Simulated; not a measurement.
# Rb2Br6W, RPBE: a self-consistent calculation at fixed positions

Program: an electronic-structure code (development build), plane waves with its own PAW datasets. The cell is disordered. It was generated, and needn't be a real material.

## Input

Lengths are in Å, energies in eV and positions fractional. Keys for the starting density, mixing and convergence are left out.

```yaml
crystal:
  lattice:
    - [6.480884, 0.13603, -0.039428]
    - [-0.341804, 7.36379, 0.381938]
    - [-0.15743, 0.046597, 6.655549]
  atoms:
    - { symbol: Rb, position: [0.891958, 0.723644, 0.138512] }
    - { symbol: Rb, position: [0.660207, 0.99337, 0.623702] }
    - { symbol: Br, position: [0.391424, 0.816928, 0.225056] }
    - { symbol: Br, position: [0.357886, 0.519825, 0.963835] }
    - { symbol: Br, position: [0.198641, 0.208952, 0.762727] }
    - { symbol: Br, position: [0.550356, 0.41306, 0.376434] }
    - { symbol: Br, position: [0.714283, 0.295543, 0.006586] }
    - { symbol: Br, position: [0.024387, 0.551842, 0.631562] }
    - { symbol: W, position: [0.108608, 0.247959, 0.28981] }
kpoints:
  mp_grid: { grid: [3, 3, 3], shift: [0.5, 0.0, 0.5] }
magnetization:
  spin_polarized: false
scf:
  occupations: { method: fermi_dirac }
  lower_state_search: "off"
hamiltonian:
  pseudopotentials: { kind: paw }
  xc: rpbe
basis:
  ecutwfc: 420
```

## Result

- Free energy: -33680.0779 eV per cell, -3742.2309 eV per atom (its zero depends on the PAW datasets)
- Energy extrapolated to zero smearing: -33679.8489 eV per cell
- Valence electrons: 74
- k-points at the start of the run: 14
- Spin: not polarised

Electrons near each atom are the smooth valence density's integral over a sphere (radii in Å: Rb 1.40, Br 1.40, W 1.40). The spheres may overlap, only waves up to 11 Å⁻¹ are summed, and the values aren't ionic charges.

| Atom | Electrons |
|---|---|
| Rb 1 | 7.46 |
| Rb 2 | 7.45 |
| Br 3 | 6.01 |
| Br 4 | 5.95 |
| Br 5 | 5.96 |
| Br 6 | 5.98 |
| Br 7 | 5.98 |
| Br 8 | 5.99 |
| W 9 | 11.65 |

Long-wave Fourier components of the smooth valence density, as its integral over the cell times exp(-iG·r), in electrons:

| h k l | d, Å | Re | Im |
|---|---|---|---|
| 0 1 0 | 7.366 | -8.22 | -11.0 |
| 0 0 1 | 6.643 | 1.22 | -10.7 |
| 1 0 0 | 6.478 | 3.50 | -3.93 |
| 0 1 1 | 5.085 | -4.11 | 6.15 |
| 1 -1 0 | 4.923 | 3.41 | 7.60 |
| 1 1 0 | 4.808 | -8.57 | 0.12 |
| 0 1 -1 | 4.794 | -5.16 | 0.52 |
| 1 0 -1 | 4.704 | 1.77 | 2.22 |
| 1 0 1 | 4.574 | -3.70 | -2.06 |
| 1 -1 -1 | 4.076 | 2.38 | 2.49 |
| 1 1 1 | 3.928 | -2.88 | -2.54 |
| 1 1 -1 | 3.862 | 17.6 | 3.62 |
| 1 -1 1 | 3.845 | 0.15 | -9.63 |
| 0 2 0 | 3.683 | -9.02 | 1.64 |

This state isn't known to be the ground state.
